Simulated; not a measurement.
# Sc2Al2O2C2, HSE06: a self-consistent calculation at fixed positions

Program: an electronic-structure code (development build), plane waves with its own PAW datasets. The cell is strained, with displaced atoms. It was generated, and needn't be a real material.

## Input

Lengths are in Å, energies in eV and positions fractional. Keys for the starting density, mixing and convergence are left out.

```yaml
crystal:
  lattice:
    - [1.663092, 2.887101, 0.011239]
    - [-1.643251, 2.875646, 0.012117]
    - [-0.009318, -1.879392, 10.195168]
  atoms:
    - { symbol: Sc, position: [0.912308, 0.018784, 0.999305] }
    - { symbol: Sc, position: [0.543785, 0.492109, 0.491141] }
    - { symbol: Al, position: [0.737516, 0.747236, 0.207941] }
    - { symbol: Al, position: [0.240859, 0.237377, 0.795353] }
    - { symbol: O, position: [0.218607, 0.144482, 0.583781] }
    - { symbol: O, position: [0.738739, 0.773304, 0.398381] }
    - { symbol: C, position: [0.653936, 0.638414, 0.850669] }
    - { symbol: C, position: [0.376286, 0.351467, 0.153284] }
kpoints:
  mp_grid: { grid: [4, 4, 1], shift: [0, 0, 0] }
magnetization:
  spin_polarized: false
scf:
  occupations: { method: fermi_dirac }
hamiltonian:
  pseudopotentials: { kind: paw }
  xc: hse06
basis:
  ecutwfc: 420
```

## Result

The hybrid ran on the mesh above. Its free energy and density were then corrected to a 6×6×2 mesh, by adding the change that a PBE run showed between the two meshes.

- Free energy: -6991.2516 eV per cell, -873.9065 eV per atom (its zero depends on the PAW datasets)
- Valence electrons: 48
- k-points at the start of the run: 10
- Spin: not polarised

Electrons near each atom are the smooth valence density's integral over a sphere (radii in Å: Sc 1.40, Al 1.40, O 0.95, C 1.06). The spheres may overlap, only waves up to 11 Å⁻¹ are summed, and the values aren't ionic charges.

| Atom | Electrons |
|---|---|
| Sc 1 | 9.79 |
| Sc 2 | 10.25 |
| Al 3 | 3.04 |
| Al 4 | 2.91 |
| O 5 | 5.77 |
| O 6 | 5.86 |
| C 7 | 4.02 |
| C 8 | 3.97 |

Long-wave Fourier components of the smooth valence density, as its integral over the cell times exp(-iG·r), in electrons:

| h k l | d, Å | Re | Im |
|---|---|---|---|
| 0 0 1 | 10.203 | -3.85 | -1.15 |
| 0 0 2 | 5.101 | 16.6 | 1.59 |
| 0 0 3 | 3.401 | -4.90 | -0.49 |
| 1 1 -1 | 2.866 | -0.82 | 5.85 |
| 1 0 0 | 2.865 | -3.24 | 5.25 |
| 0 1 0 | 2.848 | 0.40 | -0.19 |
| 1 1 0 | 2.836 | 2.20 | -1.89 |
| 1 0 -1 | 2.825 | 6.02 | 0.62 |
| 0 1 -1 | 2.808 | 5.39 | -2.22 |
| 1 0 1 | 2.696 | 10.6 | 3.12 |
| 1 1 -2 | 2.689 | 7.64 | 0.90 |
| 0 1 1 | 2.682 | 8.76 | 0.34 |
| 1 1 1 | 2.615 | 9.67 | 6.65 |
| 1 0 -2 | 2.600 | 11.1 | 4.77 |

This state isn't known to be the ground state.
